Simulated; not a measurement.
# Cs3GaF6, a composed functional: a self-consistent calculation at fixed positions

Program: an electronic-structure code (development build), plane waves with its own PAW datasets. The cell is a known structure type with other elements put in, at an estimated volume, with no exact symmetry. It was generated, and needn't be a real material.

## Input

Lengths are in Å, energies in eV and positions fractional. Keys for the starting density, mixing and convergence are left out.

```yaml
crystal:
  lattice:
    - [-0.00100705, 4.80000103, 4.79856584]
    - [4.79500802, 0.00419401, 4.79336378]
    - [4.80203623, 4.80182618, -0.0028332]
  atoms:
    - { symbol: Cs, position: [0.736117, 0.762775, 0.765072] }
    - { symbol: Cs, position: [0.214422, 0.290488, 0.228296] }
    - { symbol: Cs, position: [0.996612, 0.023491, 0.989963] }
    - { symbol: Ga, position: [0.496444, 0.520522, 0.488583] }
    - { symbol: F, position: [0.282175, 0.673259, 0.728196] }
    - { symbol: F, position: [0.677581, 0.253266, 0.707067] }
    - { symbol: F, position: [0.695396, 0.361262, 0.290984] }
    - { symbol: F, position: [0.336958, 0.692631, 0.25351] }
    - { symbol: F, position: [0.67292, 0.695476, 0.302558] }
    - { symbol: F, position: [0.2966, 0.296583, 0.697602] }
kpoints:
  mp_grid: { grid: [3, 3, 3], shift: [0.0, 0.0, 0.0] }
magnetization:
  spin_polarized: false
scf:
  occupations: { method: fermi_dirac }
  lower_state_search: "off"
hamiltonian:
  pseudopotentials: { kind: paw }
  xc: { exchange: { pbe: 0.85, rpbe: 0.15 }, correlation: lda }
basis:
  ecutwfc: 420
```

## Result

- Free energy: -25942.9043 eV per cell, -2594.2904 eV per atom (its zero depends on the PAW datasets)
- Energy extrapolated to zero smearing: -25942.9043 eV per cell
- Valence electrons: 82
- k-points at the start of the run: 14
- Spin: not polarised

Electrons near each atom are the smooth valence density's integral over a sphere (radii in Å: Cs 1.40, Ga 1.40, F 0.96). The spheres may overlap, only waves up to 11 Å⁻¹ are summed, and the values aren't ionic charges.

| Atom | Electrons |
|---|---|
| Cs 1 | 6.69 |
| Cs 2 | 6.69 |
| Cs 3 | 6.75 |
| Ga 4 | 14.00 |
| F 5 | 6.73 |
| F 6 | 6.73 |
| F 7 | 6.83 |
| F 8 | 6.74 |
| F 9 | 6.84 |
| F 10 | 6.72 |

Long-wave Fourier components of the smooth valence density, as its integral over the cell times exp(-iG·r), in electrons:

| h k l | d, Å | Re | Im |
|---|---|---|---|
| 0 0 1 | 5.545 | -12.3 | -0.41 |
| 1 0 0 | 5.542 | -19.1 | -0.45 |
| 1 1 1 | 5.541 | -23.2 | -1.48 |
| 0 1 0 | 5.534 | -20.0 | 0.89 |
| 0 1 1 | 4.799 | 21.7 | 6.21 |
| 1 0 1 | 4.799 | 21.0 | 0.10 |
| 1 1 0 | 4.797 | 19.9 | -1.79 |
| 1 0 -1 | 3.396 | 12.2 | -3.71 |
| 1 1 2 | 3.396 | 14.3 | -0.16 |
| 2 1 1 | 3.394 | 16.9 | -2.59 |
| 0 1 -1 | 3.392 | 10.5 | -5.30 |
| 1 -1 0 | 3.391 | 15.3 | 5.83 |
| 1 2 1 | 3.390 | 16.6 | 0.96 |
| 0 1 2 | 2.896 | -2.51 | -2.71 |

This state isn't known to be the ground state.
